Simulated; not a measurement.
# Li2Nd2F8S, PBE: a self-consistent calculation at fixed positions

Program: an electronic-structure code (development build), plane waves with its own PAW datasets. The cell is a crystal's, with a point defect. It was generated, and needn't be a real material.

## Input

Lengths are in Å, energies in eV and positions fractional. Keys for the starting density, mixing and convergence are left out.

```yaml
crystal:
  lattice:
    - [0.076881, 5.38269, 0.02158]
    - [5.574875, 0.076881, -0.099737]
    - [2.928734, 2.70753, -5.696007]
  atoms:
    - { symbol: Li, position: [0.394718, 0.148538, 0.754707] }
    - { symbol: Li, position: [0.616616, 0.852279, 0.275521] }
    - { symbol: Nd, position: [0.873893, 0.653043, 0.744064] }
    - { symbol: Nd, position: [0.143141, 0.388936, 0.253455] }
    - { symbol: F, position: [0.906293, 0.682381, 0.060933] }
    - { symbol: F, position: [0.197365, 0.056512, 0.573771] }
    - { symbol: F, position: [0.528018, 0.236771, 0.090799] }
    - { symbol: F, position: [0.749475, 0.36874, 0.57141] }
    - { symbol: F, position: [0.166096, 0.351651, 0.883313] }
    - { symbol: F, position: [0.812158, 0.952739, 0.415909] }
    - { symbol: F, position: [0.450659, 0.761456, 0.913374] }
    - { symbol: F, position: [0.262648, 0.6517, 0.436993] }
    - { symbol: S, position: [0.741964, 0.113242, 0.775937] }
kpoints:
  mp_grid: { grid: [4, 4, 3], shift: [0.5, 0.0, 0.0] }
magnetization:
  spin_polarized: false
scf:
  occupations: { method: fermi_dirac }
  lower_state_search: "off"
hamiltonian:
  pseudopotentials: { kind: paw }
  xc: pbe
basis:
  ecutwfc: 420
```

## Result

- Free energy: -22449.4641 eV per cell, -1726.8819 eV per atom (its zero depends on the PAW datasets)
- Energy extrapolated to zero smearing: -22448.8390 eV per cell
- Valence electrons: 96
- k-points at the start of the run: 24
- Spin: not polarised

Electrons near each atom are the smooth valence density's integral over a sphere (radii in Å: Li 1.40, Nd 1.40, F 0.96, S 1.32). The spheres may overlap, only waves up to 11 Å⁻¹ are summed, and the values aren't ionic charges.

| Atom | Electrons |
|---|---|
| Li 1 | 4.00 |
| Li 2 | 3.23 |
| Nd 3 | 11.57 |
| Nd 4 | 11.53 |
| F 5 | 6.72 |
| F 6 | 6.74 |
| F 7 | 6.72 |
| F 8 | 6.99 |
| F 9 | 6.71 |
| F 10 | 6.72 |
| F 11 | 6.76 |
| F 12 | 6.72 |
| S 13 | 6.80 |

Long-wave Fourier components of the smooth valence density, as its integral over the cell times exp(-iG·r), in electrons:

| h k l | d, Å | Re | Im |
|---|---|---|---|
| 0 0 1 | 5.654 | -1.37 | 6.54 |
| 0 1 1 | 5.070 | -10.7 | 3.14 |
| 0 1 0 | 4.927 | -8.44 | -0.23 |
| 1 0 0 | 4.875 | 9.62 | 0.54 |
| 1 0 1 | 4.843 | -15.9 | 0.17 |
| 1 1 1 | 3.926 | -3.32 | 4.88 |
| 1 -1 0 | 3.817 | -2.23 | 2.05 |
| 1 1 2 | 3.254 | 15.5 | -4.56 |
| 1 -1 -1 | 3.210 | -11.3 | -0.93 |
| 1 1 0 | 3.196 | -15.2 | 8.09 |
| 0 1 2 | 3.176 | -5.90 | 4.91 |
| 1 -1 1 | 3.119 | 11.6 | -1.60 |
| 1 0 -1 | 3.100 | -1.69 | -1.25 |
| 1 0 2 | 3.075 | 2.86 | -2.87 |

This state isn't known to be the ground state.
